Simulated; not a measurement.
# Y2O4Cu2, PBE with spin-orbit coupling: a self-consistent calculation at fixed positions

Program: an electronic-structure code (development build), plane waves with its own PAW datasets. The cell is strained, with displaced atoms. It was generated, and needn't be a real material.

## Input

Lengths are in Å, energies in eV and positions fractional. Keys for the starting density, mixing and convergence are left out.

```yaml
crystal:
  lattice:
    - [1.762628, 3.07908, -0.002197]
    - [-1.751453, 3.072627, -0.001139]
    - [-0.00341, -0.006207, 11.282197]
  atoms:
    - { symbol: "Y", position: [0.973927, 0.015308, 0.989614] }
    - { symbol: "Y", position: [0.964757, 0.057354, 0.491566] }
    - { symbol: O, position: [0.331589, 0.317616, 0.080453] }
    - { symbol: O, position: [0.689931, 0.640517, 0.593676] }
    - { symbol: O, position: [0.31232, 0.36456, 0.410327] }
    - { symbol: O, position: [0.676982, 0.646003, 0.908239] }
    - { symbol: Cu, position: [0.327407, 0.302871, 0.245903], spin: 1, spin_axis: [0.49681, 0.86786, -0.00062] }
    - { symbol: Cu, position: [0.697648, 0.639119, 0.752337], spin: 1, spin_axis: [0.49681, 0.86786, -0.00062] }
kpoints:
  mp_grid: { grid: [6, 6, 2], shift: [0.5, 0.5, 0.5] }
magnetization:
  noncollinear: true
  spin_orbit: true
scf:
  occupations: { method: gaussian, width: 0.0119 }
hamiltonian:
  pseudopotentials: { kind: paw_fr }
  xc: pbe
basis:
  ecutwfc: 420
```

## Result

The moments were held by a constraint that the input above leaves out: spin_locking {"lock_directions": true}.

- Free energy: -23228.3696 eV per cell, -2903.5462 eV per atom (its zero depends on the PAW datasets)
- Energy extrapolated to zero smearing: -23228.3696 eV per cell
- Valence electrons: 84
- k-points at the start of the run: 72
- Spin: spinor wavefunctions, with every site's spin moment under 0.01 μB

Electrons near each atom are the smooth valence density's integral over a sphere (radii in Å: Y 1.40, O 0.95, Cu 1.40). The spheres may overlap, only waves up to 11 Å⁻¹ are summed, and the values aren't ionic charges.

| Atom | Electrons |
|---|---|
| Y 1 | 9.12 |
| Y 2 | 9.10 |
| O 3 | 5.74 |
| O 4 | 5.75 |
| O 5 | 5.76 |
| O 6 | 5.82 |
| Cu 7 | 18.86 |
| Cu 8 | 19.31 |

Long-wave Fourier components of the smooth valence density, as the integral over the cell of the density times exp(-iG·r), in electrons:

| h k l | d, Å | Re | Im |
|---|---|---|---|
| 0 0 1 | 11.282 | 0.96 | 0.64 |
| 0 0 2 | 5.641 | -8.07 | 1.82 |
| 0 0 3 | 3.761 | -0.88 | 0.09 |
| 1 1 0 | 3.076 | -15.9 | -2.53 |
| 1 0 0 | 3.056 | -8.76 | 3.11 |
| 0 1 0 | 3.046 | -14.4 | -5.46 |
| 1 1 -1 | 2.968 | -32.0 | -1.71 |
| 1 1 1 | 2.967 | 30.3 | 3.31 |
| 1 0 -1 | 2.951 | 34.0 | -2.55 |
| 1 0 1 | 2.949 | -35.9 | 1.72 |
| 0 1 -1 | 2.941 | 33.3 | 5.59 |
| 0 1 1 | 2.941 | -31.3 | -4.53 |
| 0 0 4 | 2.821 | 27.4 | 2.56 |
| 1 1 -2 | 2.702 | 21.7 | -0.11 |
